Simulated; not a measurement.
# PGa3, a composed functional: a self-consistent calculation at fixed positions

Program: an electronic-structure code (development build), plane waves with its own PAW datasets. The system is an isolated atom, molecule or cluster in a periodic box.

## Input

Lengths are in Å, energies in eV and positions fractional. Keys for the starting density, mixing and convergence are left out.

```yaml
crystal:
  lattice:
    - [10.674269, 0.0, 0.0]
    - [0.0, 10.674269, 0.0]
    - [0.0, 0.0, 10.674269]
  atoms:
    - { symbol: P, position: [0.5, 0.5, 0.5] }
    - { symbol: Ga, position: [0.372340668, 0.627659332, 0.627659332] }
    - { symbol: Ga, position: [0.627659332, 0.372340668, 0.627659332] }
    - { symbol: Ga, position: [0.627659332, 0.627659332, 0.372340668] }
kpoints:
  mp_grid: { grid: [1, 1, 1], shift: [0.0, 0.0, 0.0] }
magnetization:
  spin_polarized: false
scf:
  occupations: { method: gaussian, width: 0.0205 }
  lower_state_search: "off"
hamiltonian:
  pseudopotentials: { kind: paw }
  xc: { exchange: slater, correlation: pbe }
basis:
  ecutwfc: 420
```

## Result

- Free energy: -11720.6916 eV per cell, -2930.1729 eV per atom (its zero depends on the PAW datasets)
- Energy extrapolated to zero smearing: -11720.6916 eV per cell
- Valence electrons: 44
- k-points at the start of the run: 1
- Spin: not polarised

Electrons near each atom are the smooth valence density's integral over a sphere (radii in Å: P 1.39, Ga 1.40). The spheres may overlap, only waves up to 11 Å⁻¹ are summed, and the values aren't ionic charges.

| Atom | Electrons |
|---|---|
| P 1 | 4.49 |
| Ga 2 | 11.70 |
| Ga 3 | 11.70 |
| Ga 4 | 11.70 |

Long-wave Fourier components of the smooth valence density, as its integral over the cell times exp(-iG·r), in electrons:

| h k l | d, Å | Re | Im |
|---|---|---|---|
| 0 0 1 | 10.674 | -30.7 | 8.95 |
| 0 1 0 | 10.674 | -30.7 | 8.95 |
| 1 0 0 | 10.674 | -30.7 | 8.95 |
| 0 1 1 | 7.548 | 28.1 | -11.9 |
| 0 1 -1 | 7.548 | 15.6 | 0.00 |
| 1 0 1 | 7.548 | 28.1 | -11.9 |
| 1 0 -1 | 7.548 | 15.6 | 0.00 |
| 1 1 0 | 7.548 | 28.1 | -11.9 |
| 1 -1 0 | 7.548 | 15.6 | 0.00 |
| 1 1 1 | 6.163 | -28.3 | 25.2 |
| 1 1 -1 | 6.163 | -11.7 | -9.08 |
| 1 -1 1 | 6.163 | -11.7 | -9.08 |
| 1 -1 -1 | 6.163 | -11.7 | 9.08 |
| 0 0 2 | 5.337 | 2.48 | -11.3 |

This state isn't known to be the ground state.
